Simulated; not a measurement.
# BSc3Sn, PBE: a self-consistent calculation at fixed positions

Program: an electronic-structure code (development build), plane waves with its own PAW datasets. The cell is a crystal's, with a point defect. It was generated, and needn't be a real material.

## Input

Lengths are in Å, energies in eV and positions fractional. Keys for the starting density, mixing and convergence are left out.

```yaml
crystal:
  lattice:
    - [4.553949, -0.022078, -0.039833]
    - [-0.022078, 4.52769, 0.055316]
    - [-0.039833, 0.055316, 4.485366]
  atoms:
    - { symbol: B, position: [0.550995, 0.44906, 0.538326] }
    - { symbol: Sc, position: [0.993519, 0.001969, 0.982554] }
    - { symbol: Sc, position: [0.02222, 0.434962, 0.482369] }
    - { symbol: Sc, position: [0.462266, 0.937176, 0.495089] }
    - { symbol: Sn, position: [0.549801, 0.49959, 0.992812] }
kpoints:
  mp_grid: { grid: [4, 4, 4], shift: [0.5, 0.5, 0.5] }
magnetization:
  spin_polarized: false
scf:
  occupations: { method: fermi_dirac, width: 0.1086 }
  lower_state_search: "off"
hamiltonian:
  pseudopotentials: { kind: paw }
  xc: pbe
basis:
  ecutwfc: 420
```

## Result

- Free energy: -12586.8247 eV per cell, -2517.3649 eV per atom (its zero depends on the PAW datasets)
- Energy extrapolated to zero smearing: -12586.7045 eV per cell
- Valence electrons: 50
- k-points at the start of the run: 32
- Spin: not polarised

Electrons near each atom are the smooth valence density's integral over a sphere (radii in Å: B 1.15, Sc 1.40, Sn 1.40). The spheres may overlap, only waves up to 11 Å⁻¹ are summed, and the values aren't ionic charges.

| Atom | Electrons |
|---|---|
| B 1 | 3.09 |
| Sc 2 | 9.57 |
| Sc 3 | 9.83 |
| Sc 4 | 9.78 |
| Sn 5 | 12.56 |

Long-wave Fourier components of the smooth valence density, as its integral over the cell times exp(-iG·r), in electrons:

| h k l | d, Å | Re | Im |
|---|---|---|---|
| 1 0 0 | 4.553 | -3.85 | 1.25 |
| 0 1 0 | 4.527 | -4.48 | -0.93 |
| 0 0 1 | 4.484 | 0.05 | 0.71 |
| 1 -1 0 | 3.225 | 3.89 | 1.24 |
| 0 1 1 | 3.225 | -0.66 | 0.94 |
| 1 0 -1 | 3.223 | 0.23 | 5.48 |
| 1 1 0 | 3.195 | 4.67 | -8.18 |
| 1 0 1 | 3.167 | -0.61 | 4.29 |
| 0 1 -1 | 3.147 | -0.50 | 0.00 |
| 1 -1 -1 | 2.656 | 21.3 | -6.94 |
| 1 1 1 | 2.608 | 20.8 | 4.68 |
| 1 1 -1 | 2.596 | 21.1 | 0.79 |
| 1 -1 1 | 2.582 | 21.9 | -3.14 |
| 2 0 0 | 2.277 | 19.3 | -2.78 |

This state isn't known to be the ground state.
